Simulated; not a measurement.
# Y4In2Sn4, r2SCAN: a self-consistent calculation at fixed positions

Program: an electronic-structure code (development build), plane waves with its own PAW datasets. The cell is a known structure type with other elements put in, at an estimated volume. It was generated, and needn't be a real material.

## Input

Lengths are in Å, energies in eV and positions fractional. Keys for the starting density, mixing and convergence are left out.

```yaml
crystal:
  lattice:
    - [7.731981, 0.0, 0.0]
    - [0.0, 7.731981, 0.0]
    - [0.0, 0.0, 4.466387]
  atoms:
    - { symbol: "Y", position: [0.17864, 0.67864, 0.5] }
    - { symbol: "Y", position: [0.32136, 0.17864, 0.5] }
    - { symbol: "Y", position: [0.82136, 0.32136, 0.5] }
    - { symbol: "Y", position: [0.67864, 0.82136, 0.5] }
    - { symbol: In, position: [0.0, 0.0, 0.0] }
    - { symbol: In, position: [0.5, 0.5, 0.0] }
    - { symbol: Sn, position: [0.37987, 0.87987, 0.0] }
    - { symbol: Sn, position: [0.12013, 0.37987, 0.0] }
    - { symbol: Sn, position: [0.62013, 0.12013, 0.0] }
    - { symbol: Sn, position: [0.87987, 0.62013, 0.0] }
kpoints:
  mp_grid: { grid: [3, 3, 4], shift: [0.5, 0.5, 0.0] }
magnetization:
  spin_polarized: false
scf:
  occupations: { method: cold, width: 0.0993 }
  lower_state_search: "off"
hamiltonian:
  pseudopotentials: { kind: paw }
  xc: r2scan
basis:
  ecutwfc: 500
```

## Result

- Free energy: -50823.3382 eV per cell, -5082.3338 eV per atom (its zero depends on the PAW datasets)
- Energy extrapolated to zero smearing: -50823.3323 eV per cell
- Valence electrons: 126
- k-points at the start of the run: 9
- Spin: not polarised

Electrons near each atom are the smooth valence density's integral over a sphere (radii in Å: Y 1.40, In 1.40, Sn 1.40). The spheres may overlap, only waves up to 11 Å⁻¹ are summed, and the values aren't ionic charges.

| Atom | Electrons |
|---|---|
| Y 1 | 8.80 |
| Y 2 | 8.80 |
| Y 3 | 8.80 |
| Y 4 | 8.80 |
| In 5 | 11.43 |
| In 6 | 11.43 |
| Sn 7 | 12.50 |
| Sn 8 | 12.50 |
| Sn 9 | 12.50 |
| Sn 10 | 12.50 |

Long-wave Fourier components of the smooth valence density, as its integral over the cell times exp(-iG·r), in electrons:

| h k l | d, Å | Re | Im |
|---|---|---|---|
| 1 1 0 | 5.467 | -9.43 | 0.00 |
| 1 -1 0 | 5.467 | -9.43 | 0.00 |
| 0 0 1 | 4.466 | 32.8 | 0.00 |
| 0 2 0 | 3.866 | 4.07 | 0.00 |
| 2 0 0 | 3.866 | 4.07 | 0.00 |
| 1 1 1 | 3.459 | 2.06 | 0.00 |
| 1 1 -1 | 3.459 | 2.06 | 0.00 |
| 1 -1 1 | 3.459 | 2.06 | 0.00 |
| 1 -1 -1 | 3.459 | 2.06 | 0.00 |
| 1 2 0 | 3.458 | 8.29 | 0.00 |
| 1 -2 0 | 3.458 | -8.29 | 0.00 |
| 2 1 0 | 3.458 | -8.29 | 0.00 |
| 2 -1 0 | 3.458 | 8.29 | 0.00 |
| 0 2 1 | 2.923 | 29.1 | 0.00 |

This state isn't known to be the ground state.
